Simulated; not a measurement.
# PdClBr, r2SCAN: a self-consistent calculation at fixed positions

Program: an electronic-structure code (development build), plane waves with its own PAW datasets. The system is an isolated atom, molecule or cluster in a periodic box.

## Input

Lengths are in Å, energies in eV and positions fractional. Keys for the starting density, mixing and convergence are left out.

```yaml
crystal:
  lattice:
    - [14.695602, 0.0, 0.0]
    - [0.0, 14.695602, 0.0]
    - [0.0, 0.0, 14.695602]
  atoms:
    - { symbol: Pd, position: [0.5, 0.5, 0.5], spin: 1 }
    - { symbol: Cl, position: [0.633967575, 0.5, 0.592937396] }
    - { symbol: Br, position: [0.35371099, 0.5, 0.601485151] }
kpoints:
  mp_grid: { grid: [1, 1, 1], shift: [0.0, 0.0, 0.0] }
magnetization:
  spin_polarized: true
scf:
  occupations: { method: fermi_dirac }
hamiltonian:
  pseudopotentials: { kind: paw }
  xc: r2scan
total_charge: -1
basis:
  ecutwfc: 500
```

## Result

- Free energy: -10865.2469 eV per cell, -3621.7490 eV per atom (its zero depends on the PAW datasets)
- Energy extrapolated to zero smearing: -10865.2444 eV per cell
- Valence electrons: 33
- k-points at the start of the run: 1
- Spin: collinear
- Total spin moment of the cell: about 1.0 μB

Electrons near each atom are the smooth valence density's integral over a sphere (radii in Å: Pd 1.40, Cl 1.28, Br 1.40). The spheres may overlap, only waves up to 11 Å⁻¹ are summed, and the values aren't ionic charges. The spin moments are the program's own, from other spheres that don't overlap.

| Atom | Electrons | Spin moment, μB |
|---|---|---|
| Pd 1 | 16.97 | 0.66 |
| Cl 2 | 6.18 | 0.09 |
| Br 3 | 6.04 | 0.09 |

Long-wave Fourier components of the smooth valence density, as its integral over the cell times exp(-iG·r), in electrons:

| h k l | d, Å | Re | Im |
|---|---|---|---|
| 0 0 1 | 14.696 | -29.5 | 8.31 |
| 0 1 0 | 14.696 | -32.0 | 0.00 |
| 1 0 0 | 14.696 | -26.8 | -0.33 |
| 0 1 1 | 10.391 | 28.6 | -7.99 |
| 0 1 -1 | 10.391 | 28.6 | 7.99 |
| 1 0 1 | 10.391 | 24.9 | -5.03 |
| 1 0 -1 | 10.391 | 24.1 | 5.14 |
| 1 1 0 | 10.391 | 26.0 | 0.27 |
| 1 -1 0 | 10.391 | 26.0 | 0.27 |
| 1 1 1 | 8.485 | -24.2 | 4.88 |
| 1 1 -1 | 8.485 | -23.5 | -4.91 |
| 1 -1 1 | 8.485 | -24.2 | 4.88 |
| 1 -1 -1 | 8.485 | -23.5 | -4.91 |
| 0 0 2 | 7.348 | 21.0 | -12.1 |

This state isn't known to be the ground state.
